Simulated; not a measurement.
# Ni2Sb4, PBE: a self-consistent calculation at fixed positions

Program: an electronic-structure code (development build), plane waves with its own PAW datasets. The cell is a known structure type with other elements put in, then strained and with its atoms displaced. It was generated, and needn't be a real material.

## Input

Lengths are in Å, energies in eV and positions fractional. Keys for the starting density, mixing and convergence are left out.

```yaml
crystal:
  lattice:
    - [3.62085, 0.067346, -0.001013]
    - [0.059038, 3.252095, -0.01836]
    - [-0.002925, -0.060469, 10.886206]
  atoms:
    - { symbol: Ni, position: [0.932459, 0.480616, 0.015497] }
    - { symbol: Ni, position: [0.392588, 0.97035, 0.498889] }
    - { symbol: Sb, position: [0.218065, 0.056377, 0.137245] }
    - { symbol: Sb, position: [0.298258, 0.451347, 0.631352] }
    - { symbol: Sb, position: [0.691258, 0.537601, 0.35451] }
    - { symbol: Sb, position: [0.762169, 0.986049, 0.870361] }
kpoints:
  mp_grid: { grid: [5, 6, 2], shift: [0.0, 0.5, 0.0] }
magnetization:
  spin_polarized: false
scf:
  occupations: { method: fermi_dirac }
  lower_state_search: "off"
hamiltonian:
  pseudopotentials: { kind: paw }
  xc: pbe
basis:
  ecutwfc: 420
```

## Result

- Free energy: -37614.0041 eV per cell, -6269.0007 eV per atom (its zero depends on the PAW datasets)
- Energy extrapolated to zero smearing: -37613.9493 eV per cell
- Valence electrons: 96
- k-points at the start of the run: 30
- Spin: not polarised

Electrons near each atom are the smooth valence density's integral over a sphere (radii in Å: Ni 1.38, Sb 1.40). The spheres may overlap, only waves up to 11 Å⁻¹ are summed, and the values aren't ionic charges.

| Atom | Electrons |
|---|---|
| Ni 1 | 18.29 |
| Ni 2 | 18.33 |
| Sb 3 | 13.28 |
| Sb 4 | 13.39 |
| Sb 5 | 13.10 |
| Sb 6 | 13.18 |

Long-wave Fourier components of the smooth valence density, as its integral over the cell times exp(-iG·r), in electrons:

| h k l | d, Å | Re | Im |
|---|---|---|---|
| 0 0 1 | 10.886 | 0.60 | -3.08 |
| 0 0 2 | 5.443 | 25.7 | -3.21 |
| 0 0 3 | 3.629 | 0.30 | -0.99 |
| 1 0 0 | 3.619 | -1.97 | -3.22 |
| 1 0 -1 | 3.434 | 30.2 | 17.7 |
| 1 0 1 | 3.434 | 30.6 | 14.7 |
| 0 1 0 | 3.250 | -0.08 | -2.19 |
| 0 1 -1 | 3.124 | -4.93 | -7.28 |
| 0 1 1 | 3.105 | -3.83 | -3.24 |
| 1 0 -2 | 3.014 | 35.0 | 0.44 |
| 1 0 2 | 3.013 | -30.4 | -7.71 |
| 0 1 -2 | 2.804 | 9.47 | -2.36 |
| 0 1 2 | 2.777 | -7.13 | 4.23 |
| 0 0 4 | 2.721 | -5.82 | -5.83 |

This state isn't known to be the ground state.
